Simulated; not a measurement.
# Pd3Tl3Yb3, PBE: a self-consistent calculation at fixed positions

Program: an electronic-structure code (development build), plane waves with its own PAW datasets. The cell is a known structure type with other elements put in, then strained and with its atoms displaced. It was generated, and needn't be a real material.

## Input

Lengths are in Å, energies in eV and positions fractional. Keys for the starting density, mixing and convergence are left out.

```yaml
crystal:
  lattice:
    - [4.027968, 6.835933, 0.105848]
    - [-3.882041, 6.751681, 0.027164]
    - [0.038093, 0.037178, 3.835067]
  atoms:
    - { symbol: Pd, position: [0.008631, 0.991892, 0.4969] }
    - { symbol: Tl, position: [0.233082, 0.764413, 0.003912] }
    - { symbol: Tl, position: [0.758086, 0.018019, 0.000574] }
    - { symbol: Tl, position: [0.992123, 0.252129, 0.017089] }
    - { symbol: Pd, position: [0.320632, 0.34367, 0.02734] }
    - { symbol: Pd, position: [0.668853, 0.662689, 0.016381] }
    - { symbol: Yb, position: [0.589366, 0.417684, 0.487945] }
    - { symbol: Yb, position: [0.419864, 0.006036, 0.499522] }
    - { symbol: Yb, position: [0.987225, 0.593648, 0.493016] }
kpoints:
  mp_grid: { grid: [3, 3, 5], shift: [0.0, 0.5, 0.5] }
magnetization:
  spin_polarized: false
scf:
  occupations: { method: fermi_dirac }
  lower_state_search: "off"
hamiltonian:
  pseudopotentials: { kind: paw }
  xc: pbe
basis:
  ecutwfc: 420
```

## Result

- Free energy: -96640.7797 eV per cell, -10737.8644 eV per atom (its zero depends on the PAW datasets)
- Energy extrapolated to zero smearing: -96640.5844 eV per cell
- Valence electrons: 165
- k-points at the start of the run: 23
- Spin: not polarised

Electrons near each atom are the smooth valence density's integral over a sphere (radii in Å: Pd 1.40, Tl 1.40, Yb 1.40). The spheres may overlap, only waves up to 11 Å⁻¹ are summed, and the values aren't ionic charges.

| Atom | Electrons |
|---|---|
| Pd 1 | 17.53 |
| Tl 2 | 11.45 |
| Tl 3 | 11.43 |
| Tl 4 | 11.43 |
| Pd 5 | 17.25 |
| Pd 6 | 17.27 |
| Yb 7 | 22.00 |
| Yb 8 | 21.98 |
| Yb 9 | 22.01 |

Long-wave Fourier components of the smooth valence density, as its integral over the cell times exp(-iG·r), in electrons:

| h k l | d, Å | Re | Im |
|---|---|---|---|
| 1 0 0 | 6.897 | -1.48 | 2.08 |
| 1 1 0 | 6.792 | -3.33 | -0.38 |
| 0 1 0 | 6.772 | -4.58 | 0.36 |
| 2 1 0 | 3.966 | 13.0 | 18.8 |
| 1 -1 0 | 3.954 | 9.79 | -22.0 |
| 1 2 0 | 3.894 | 10.6 | -15.5 |
| 0 0 1 | 3.834 | -16.3 | -7.51 |
| 2 0 0 | 3.449 | 24.7 | -0.65 |
| 2 2 0 | 3.396 | 29.9 | -0.62 |
| 1 0 1 | 3.390 | -2.92 | -0.53 |
| 0 2 0 | 3.386 | 27.3 | -0.85 |
| 1 1 1 | 3.366 | -2.36 | 0.65 |
| 0 1 -1 | 3.347 | -4.17 | -4.90 |
| 0 1 1 | 3.326 | -7.25 | 1.77 |

This state isn't known to be the ground state.
